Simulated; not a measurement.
# O10La3Re2, PBE: a self-consistent calculation at fixed positions

Program: an electronic-structure code (development build), plane waves with its own PAW datasets. The cell is disordered. It was generated, and needn't be a real material.

## Input

Lengths are in Å, energies in eV and positions fractional. Keys for the starting density, mixing and convergence are left out.

```yaml
crystal:
  lattice:
    - [7.55603, -0.772619, -0.929315]
    - [0.117235, 5.31352, 0.350608]
    - [-0.154981, -1.030206, 5.370556]
  atoms:
    - { symbol: O, position: [0.143187, 0.374415, 0.47282] }
    - { symbol: O, position: [0.948591, 0.449006, 0.272002] }
    - { symbol: O, position: [0.796792, 0.786459, 0.894153] }
    - { symbol: O, position: [0.873609, 0.646404, 0.629836] }
    - { symbol: La, position: [0.175865, 0.250754, 0.005421] }
    - { symbol: La, position: [0.726583, 0.288289, 0.835627] }
    - { symbol: O, position: [0.355537, 0.305708, 0.576469] }
    - { symbol: O, position: [0.498033, 0.263296, 0.244258] }
    - { symbol: O, position: [0.059478, 0.784731, 0.82119] }
    - { symbol: O, position: [0.010878, 0.125502, 0.549617] }
    - { symbol: La, position: [0.450317, 0.769686, 0.919077] }
    - { symbol: Re, position: [0.24195, 0.762664, 0.382319] }
    - { symbol: Re, position: [0.79479, 0.854896, 0.31039] }
    - { symbol: O, position: [0.771643, 0.27937, 0.366425] }
    - { symbol: O, position: [0.480686, 0.067149, 0.473419] }
kpoints:
  mp_grid: { grid: [3, 4, 4], shift: [0.0, 0.0, 0.0] }
magnetization:
  spin_polarized: false
scf:
  occupations: { method: methfessel_paxton, width: 0.1433 }
  lower_state_search: "off"
hamiltonian:
  pseudopotentials: { kind: paw }
  xc: pbe
basis:
  ecutwfc: 420
```

## Result

- Free energy: -46134.0584 eV per cell, -3075.6039 eV per atom (its zero depends on the PAW datasets)
- Energy extrapolated to zero smearing: -46134.0587 eV per cell
- Valence electrons: 123
- k-points at the start of the run: 26
- Spin: not polarised

Electrons near each atom are the smooth valence density's integral over a sphere (radii in Å: O 0.95, La 1.40, Re 1.40). The spheres may overlap, only waves up to 11 Å⁻¹ are summed, and the values aren't ionic charges.

| Atom | Electrons |
|---|---|
| O 1 | 5.46 |
| O 2 | 5.47 |
| O 3 | 5.52 |
| O 4 | 5.46 |
| La 5 | 8.20 |
| La 6 | 8.14 |
| O 7 | 5.45 |
| O 8 | 5.41 |
| O 9 | 5.41 |
| O 10 | 5.47 |
| La 11 | 8.28 |
| Re 12 | 13.19 |
| Re 13 | 13.16 |
| O 14 | 5.43 |
| O 15 | 5.44 |

Long-wave Fourier components of the smooth valence density, as the integral over the cell of the density times exp(-iG·r), in electrons:

| h k l | d, Å | Re | Im |
|---|---|---|---|
| 1 0 0 | 7.547 | 10.0 | 2.27 |
| 0 0 1 | 5.375 | -17.2 | -9.90 |
| 0 1 0 | 5.256 | 3.06 | 1.83 |
| 1 0 -1 | 4.701 | -5.52 | 4.35 |
| 1 -1 0 | 4.542 | -3.48 | -2.53 |
| 1 1 0 | 4.116 | -8.30 | 9.35 |
| 1 0 1 | 4.113 | -4.61 | 6.77 |
| 0 1 -1 | 4.044 | 0.51 | 7.11 |
| 2 0 0 | 3.774 | -11.6 | 10.5 |
| 1 1 -1 | 3.603 | -4.12 | -8.46 |
| 1 -1 1 | 3.528 | 11.7 | 9.15 |
| 0 1 1 | 3.525 | -3.48 | 4.59 |
| 1 -1 -1 | 3.413 | 1.71 | -5.63 |
| 2 0 -1 | 3.315 | -0.83 | -14.1 |

This state isn't known to be the ground state.
